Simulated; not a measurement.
# ThAs, a composed functional: a self-consistent calculation at fixed positions

Program: an electronic-structure code (development build), plane waves with its own PAW datasets. The cell is a known structure type with other elements put in, then strained and with its atoms displaced. It was generated, and needn't be a real material.

## Input

Lengths are in Å, energies in eV and positions fractional. Keys for the starting density, mixing and convergence are left out.

```yaml
crystal:
  lattice:
    - [-0.086008, 3.122401, 3.051368]
    - [2.828556, 0.053901, 2.91146]
    - [2.902204, 3.056141, -0.019748]
  atoms:
    - { symbol: Th, position: [0.019537, 0.98387, 0.973864] }
    - { symbol: As, position: [0.504051, 0.563486, 0.382747] }
kpoints:
  mp_grid: { grid: [3, 3, 3], shift: [0, 0, 0] }
magnetization:
  spin_polarized: false
scf:
  occupations: { method: cold, width: 0.0398 }
hamiltonian:
  pseudopotentials: { kind: paw }
  xc:
    exchange: hjs_pbesol
    correlation: pbesol
    exx: { coeff: 0.204, omega: 0.16 }
basis:
  ecutwfc: 420
```

## Result

The hybrid ran on the mesh above. Its free energy and density were then corrected to a 5×5×5 mesh, by adding the change that a PBEsol run showed between the two meshes.

- Free energy: -17921.3797 eV per cell, -8960.6898 eV per atom (its zero depends on the PAW datasets)
- Valence electrons: 27
- k-points at the start of the run: 14
- Spin: not polarised

Electrons near each atom are the smooth valence density's integral over a sphere (radii in Å: Th 1.40, As 1.40). The spheres may overlap, only waves up to 11 Å⁻¹ are summed, and the values aren't ionic charges.

| Atom | Electrons |
|---|---|
| Th 1 | 8.52 |
| As 2 | 14.42 |

Long-wave Fourier components of the smooth valence density, as its integral over the cell times exp(-iG·r), in electrons:

| h k l | d, Å | Re | Im |
|---|---|---|---|
| 1 0 0 | 3.559 | -6.18 | -0.34 |
| 0 0 1 | 3.460 | -3.35 | -6.67 |
| 1 1 1 | 3.421 | -5.71 | -2.71 |
| 0 1 0 | 3.343 | -5.38 | 4.70 |
| 1 0 1 | 3.061 | 11.7 | 6.86 |
| 1 1 0 | 2.986 | 12.9 | -4.22 |
| 0 1 1 | 2.905 | 12.7 | 4.18 |
| 2 1 1 | 2.181 | 8.95 | 2.23 |
| 1 0 -1 | 2.141 | 6.87 | -5.67 |
| 1 -1 0 | 2.110 | 8.26 | 2.44 |
| 1 1 2 | 2.104 | 4.98 | 6.91 |
| 0 1 -1 | 2.096 | 4.44 | -6.89 |
| 1 2 1 | 2.028 | 8.29 | -0.36 |
| 2 0 1 | 1.864 | -4.36 | -4.18 |

This state isn't known to be the ground state.
